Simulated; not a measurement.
# SnNHo3, PBE: a self-consistent calculation at fixed positions

Program: an electronic-structure code (development build), plane waves with its own PAW datasets. The cell is a known structure type with other elements put in, then strained and with its atoms displaced. It was generated, and needn't be a real material.

## Input

Lengths are in Å, energies in eV and positions fractional. Keys for the starting density, mixing and convergence are left out.

```yaml
crystal:
  lattice:
    - [4.637149, 8.4e-05, 0.001014]
    - [8.4e-05, 4.636935, 0.000959]
    - [0.001014, 0.000959, 4.637052]
  atoms:
    - { symbol: Sn, position: [0.006175, 0.035673, 0.008437] }
    - { symbol: "N", position: [0.501336, 0.509037, 0.484962] }
    - { symbol: Ho, position: [0.50024, 0.488677, 0.01212] }
    - { symbol: Ho, position: [0.017165, 0.519248, 0.508859] }
    - { symbol: Ho, position: [0.527943, 0.007447, 0.509786] }
kpoints:
  mp_grid: { grid: [4, 4, 4], shift: [0.5, 0.5, 0.5] }
magnetization:
  spin_polarized: false
scf:
  occupations: { method: fermi_dirac }
  lower_state_search: "off"
hamiltonian:
  pseudopotentials: { kind: paw }
  xc: pbe
basis:
  ecutwfc: 420
```

## Result

- Free energy: -40363.9861 eV per cell, -8072.7972 eV per atom (its zero depends on the PAW datasets)
- Energy extrapolated to zero smearing: -40363.0512 eV per cell
- Valence electrons: 82
- k-points at the start of the run: 32
- Spin: not polarised

Electrons near each atom are the smooth valence density's integral over a sphere (radii in Å: Sn 1.40, N 1.02, Ho 1.40). The spheres may overlap, only waves up to 11 Å⁻¹ are summed, and the values aren't ionic charges.

| Atom | Electrons |
|---|---|
| Sn 1 | 12.45 |
| N 2 | 4.97 |
| Ho 3 | 19.19 |
| Ho 4 | 19.16 |
| Ho 5 | 19.15 |

Long-wave Fourier components of the smooth valence density, as its integral over the cell times exp(-iG·r), in electrons:

| h k l | d, Å | Re | Im |
|---|---|---|---|
| 1 0 0 | 4.637 | -10.3 | 0.77 |
| 0 0 1 | 4.637 | -10.4 | -0.31 |
| 0 1 0 | 4.637 | -10.6 | -2.16 |
| 1 0 1 | 3.280 | -2.02 | -0.39 |
| 0 1 1 | 3.280 | -2.28 | -3.17 |
| 1 1 0 | 3.279 | -1.42 | 4.90 |
| 1 -1 0 | 3.279 | -1.87 | 2.43 |
| 1 0 -1 | 3.278 | -1.86 | -2.22 |
| 0 1 -1 | 3.278 | -1.85 | -5.34 |
| 1 1 1 | 2.678 | 40.3 | -9.46 |
| 1 -1 1 | 2.677 | 41.2 | -4.24 |
| 1 -1 -1 | 2.677 | 41.4 | 1.93 |
| 1 1 -1 | 2.676 | 41.0 | -3.36 |
| 2 0 0 | 2.319 | 41.0 | -6.70 |

This state isn't known to be the ground state.
